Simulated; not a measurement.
# CeB6, PBE +U: a self-consistent calculation at fixed positions

Program: an electronic-structure code (development build), plane waves with its own PAW datasets. The cell matches entry 2104216 of the Crystallography Open Database, at 0.994 times its volume per atom.

## Input

Lengths are in Å, energies in eV and positions fractional. Keys for the starting density, mixing and convergence are left out.

```yaml
crystal:
  lattice:
    - [4.14085935, 0.0, 0.0]
    - [0.0, 4.14085935, 0.0]
    - [0.0, 0.0, 4.14085935]
  atoms:
    - { symbol: Ce, position: [0.5, 0.5, 0.5] }
    - { symbol: B, position: [0.0, 0.0, 0.3019] }
    - { symbol: B, position: [0.0, 0.0, 0.6981] }
    - { symbol: B, position: [0.3019, 0.0, 0.0] }
    - { symbol: B, position: [0.6981, 0.0, 0.0] }
    - { symbol: B, position: [0.0, 0.3019, 0.0] }
    - { symbol: B, position: [0.0, 0.6981, 0.0] }
kpoints:
  mp_grid: { grid: [4, 4, 4], shift: [0.0, 0.0, 0.0] }
magnetization:
  spin_polarized: true
scf:
  occupations: { method: fermi_dirac }
hamiltonian:
  pseudopotentials: { kind: paw }
  xc: pbe
  hubbard:
    projectors: all-electron-ortho-atomic
    sites: [{ species: Ce, l: f, u: 3.23, j: 0.59 }]
basis:
  ecutwfc: 420
```

## Result

- Free energy: -7514.0994 eV per cell, -1073.4428 eV per atom (its zero depends on the PAW datasets)
- Energy extrapolated to zero smearing: -7514.0748 eV per cell
- Valence electrons: 30
- k-points at the start of the run: 36 (the crystal's symmetry wasn't imposed)
- Spin: collinear
- Total spin moment of the cell: about 1.1 μB

Electrons near each atom are the smooth valence density's integral over a sphere (radii in Å: Ce 1.40, B 1.15). The spheres may overlap, only waves up to 11 Å⁻¹ are summed, and the values aren't ionic charges. The spin moments are the program's own, from other spheres that don't overlap.

| Atom | Electrons | Spin moment, μB |
|---|---|---|
| Ce 1 | 9.28 | 1.00 |
| B 2 | 3.59 | 0.00 |
| B 3 | 3.59 | 0.00 |
| B 4 | 3.59 | 0.00 |
| B 5 | 3.59 | 0.00 |
| B 6 | 3.59 | 0.00 |
| B 7 | 3.59 | 0.00 |

Eigenvalues of the Hubbard occupation matrices (spin up; spin down):

- Ce 1 4f: 0.01 0.01 0.02 0.03 0.03 0.03 0.98; 0.01 0.01 0.01 0.02 0.02 0.02 0.02

Long-wave Fourier components of the smooth valence density, as its integral over the cell times exp(-iG·r), in electrons:

| h k l | d, Å | Re | Im |
|---|---|---|---|
| 0 0 1 | 4.141 | -0.12 | 0.00 |
| 0 1 0 | 4.141 | -0.12 | 0.00 |
| 1 0 0 | 4.141 | -0.12 | 0.00 |
| 0 1 1 | 2.928 | 5.33 | 0.00 |
| 0 1 -1 | 2.928 | 5.33 | 0.00 |
| 1 0 1 | 2.928 | 5.33 | 0.00 |
| 1 0 -1 | 2.928 | 5.33 | 0.00 |
| 1 1 0 | 2.928 | 5.33 | 0.00 |
| 1 -1 0 | 2.928 | 5.33 | 0.00 |
| 1 1 1 | 2.391 | -4.75 | 0.00 |
| 1 1 -1 | 2.391 | -4.72 | 0.00 |
| 1 -1 1 | 2.391 | -4.72 | 0.00 |
| 1 -1 -1 | 2.391 | -4.72 | 0.00 |
| 0 0 2 | 2.070 | 3.34 | 0.00 |

This state isn't known to be the ground state. An open f shell has many self-consistent states, and a run often ends in a higher one.
